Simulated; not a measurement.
# Te2SbAg, r2SCAN: a self-consistent calculation at fixed positions

Program: an electronic-structure code (development build), plane waves with its own PAW datasets. The cell is a known structure type with other elements put in, at an estimated volume, with no exact symmetry. It was generated, and needn't be a real material.

## Input

Lengths are in Å, energies in eV and positions fractional. Keys for the starting density, mixing and convergence are left out.

```yaml
crystal:
  lattice:
    - [2.09136863, 3.56509327, -0.04490082]
    - [-2.11797789, 3.58045682, -0.05075384]
    - [0.01914414, -2.47879158, 7.38260782]
  atoms:
    - { symbol: Te, position: [0.214923, 0.281236, 0.733828] }
    - { symbol: Te, position: [0.745369, 0.755257, 0.267396] }
    - { symbol: Sb, position: [0.499272, 0.493592, 0.494367] }
    - { symbol: Ag, position: [0.010392, 0.99547, 0.02743] }
kpoints:
  mp_grid: { grid: [5, 5, 3], shift: [0.0, 0.5, 0.5] }
magnetization:
  spin_polarized: false
scf:
  occupations: { method: fermi_dirac }
  lower_state_search: "off"
hamiltonian:
  pseudopotentials: { kind: paw }
  xc: r2scan
basis:
  ecutwfc: 500
```

## Result

- Free energy: -28092.7186 eV per cell, -7023.1796 eV per atom (its zero depends on the PAW datasets)
- Energy extrapolated to zero smearing: -28092.7041 eV per cell
- Valence electrons: 66
- k-points at the start of the run: 38
- Spin: not polarised

Electrons near each atom are the smooth valence density's integral over a sphere (radii in Å: Te 1.40, Sb 1.40, Ag 1.40). The spheres may overlap, only waves up to 11 Å⁻¹ are summed, and the values aren't ionic charges.

| Atom | Electrons |
|---|---|
| Te 1 | 14.11 |
| Te 2 | 14.18 |
| Sb 3 | 13.03 |
| Ag 4 | 17.90 |

Long-wave Fourier components of the smooth valence density, as the integral over the cell of the density times exp(-iG·r), in electrons:

| h k l | d, Å | Re | Im |
|---|---|---|---|
| 0 0 1 | 7.349 | 0.91 | -3.46 |
| 0 0 2 | 3.674 | 2.18 | -3.98 |
| 0 1 0 | 3.580 | 2.35 | 0.24 |
| 1 0 0 | 3.561 | 6.07 | -0.75 |
| 1 1 -1 | 3.541 | 5.88 | 1.83 |
| 0 1 -1 | 3.471 | 2.85 | 5.12 |
| 1 0 -1 | 3.446 | 2.73 | -1.50 |
| 1 1 0 | 3.372 | 2.64 | -0.29 |
| 1 1 -2 | 3.034 | 39.6 | 3.98 |
| 0 1 1 | 3.014 | 40.1 | -3.39 |
| 1 0 1 | 3.007 | 39.4 | -0.42 |
| 0 1 -2 | 2.828 | 7.98 | 4.15 |
| 1 0 -2 | 2.811 | 5.28 | 4.15 |
| 1 1 1 | 2.740 | 5.48 | -3.11 |

This state isn't known to be the ground state.
